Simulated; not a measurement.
# F12Ti2Rb4K2, PBE: a self-consistent calculation at fixed positions

Program: an electronic-structure code (development build), plane waves with its own PAW datasets. The cell is a slab in vacuum. It was generated, and needn't be a real material.

## Input

Lengths are in Å, energies in eV and positions fractional. Keys for the starting density, mixing and convergence are left out.

```yaml
crystal:
  lattice:
    - [6.411882, 0.0, 0.0]
    - [-0.010716, 6.449887, 0.0]
    - [0.0, 0.0, 22.6075075]
  atoms:
    - { symbol: F, position: [0.818872, 0.819897, 0.44992709] }
    - { symbol: F, position: [0.358295, 0.326911, 0.66092483] }
    - { symbol: F, position: [0.124727, 0.108319, 0.33907517] }
    - { symbol: F, position: [0.616218, 0.607113, 0.55143977] }
    - { symbol: F, position: [0.358488, 0.380613, 0.46400555] }
    - { symbol: F, position: [0.891612, 0.885577, 0.65806553] }
    - { symbol: F, position: [0.628243, 0.602222, 0.36682806] }
    - { symbol: F, position: [0.12875, 0.087643, 0.56461575] }
    - { symbol: F, position: [0.813429, 0.391178, 0.46025836] }
    - { symbol: F, position: [0.333811, 0.861523, 0.65524711] }
    - { symbol: F, position: [0.396785, 0.814804, 0.45718098] }
    - { symbol: F, position: [0.891373, 0.342083, 0.6566792] }
    - { symbol: Ti, position: [0.573676, 0.597726, 0.45912321] }
    - { symbol: Ti, position: [0.098911, 0.10249, 0.65564432] }
    - { symbol: Rb, position: [0.621204, 0.101535, 0.35892773] }
    - { symbol: Rb, position: [0.1186, 0.619322, 0.56258688] }
    - { symbol: Rb, position: [0.118967, 0.596234, 0.3621823] }
    - { symbol: Rb, position: [0.624462, 0.078749, 0.5648533] }
    - { symbol: K, position: [0.096764, 0.118963, 0.46052706] }
    - { symbol: K, position: [0.625728, 0.605326, 0.65796817] }
kpoints:
  mp_grid: { grid: [3, 3, 1], shift: [0.0, 0.0, 0.0] }
magnetization:
  spin_polarized: false
scf:
  occupations: { method: fermi_dirac }
hamiltonian:
  pseudopotentials: { kind: paw }
  xc: pbe
basis:
  ecutwfc: 420
```

## Result

- Free energy: -30868.5504 eV per cell, -1543.4275 eV per atom (its zero depends on the PAW datasets)
- Energy extrapolated to zero smearing: -30868.3037 eV per cell
- Valence electrons: 162
- k-points at the start of the run: 5
- Spin: not polarised

Electrons near each atom are the smooth valence density's integral over a sphere (radii in Å: F 0.96, Ti 1.40, Rb 1.40, K 1.40). The spheres may overlap, only waves up to 11 Å⁻¹ are summed, and the values aren't ionic charges.

| Atom | Electrons |
|---|---|
| F 1 | 6.68 |
| F 2 | 6.66 |
| F 3 | 6.63 |
| F 4 | 6.69 |
| F 5 | 6.71 |
| F 6 | 6.71 |
| F 7 | 6.66 |
| F 8 | 6.69 |
| F 9 | 6.70 |
| F 10 | 6.67 |
| F 11 | 6.75 |
| F 12 | 6.69 |
| Ti 13 | 11.47 |
| Ti 14 | 10.93 |
| Rb 15 | 7.43 |
| Rb 16 | 7.44 |
| Rb 17 | 7.43 |
| Rb 18 | 7.44 |
| K 19 | 7.93 |
| K 20 | 7.93 |

Long-wave Fourier components of the smooth valence density, as the integral over the cell of the density times exp(-iG·r), in electrons:

| h k l | d, Å | Re | Im |
|---|---|---|---|
| 0 0 1 | 22.608 | -123 | 15.4 |
| 0 0 2 | 11.304 | 37.6 | -11.7 |
| 0 0 3 | 7.536 | 26.9 | -10.2 |
| 0 1 0 | 6.450 | -1.33 | 2.36 |
| 1 0 0 | 6.412 | -1.23 | 0.01 |
| 0 1 1 | 6.202 | 7.46 | 1.43 |
| 0 1 -1 | 6.202 | 0.96 | -10.4 |
| 1 0 1 | 6.169 | 8.14 | 3.87 |
| 1 0 -1 | 6.169 | 0.35 | -7.71 |
| 0 0 4 | 5.652 | -30.9 | 31.1 |
| 0 1 2 | 5.602 | -15.0 | -1.90 |
| 0 1 -2 | 5.602 | -4.50 | 18.0 |
| 1 0 2 | 5.577 | -16.5 | -3.57 |
| 1 0 -2 | 5.577 | -3.59 | 14.2 |

This state isn't known to be the ground state.
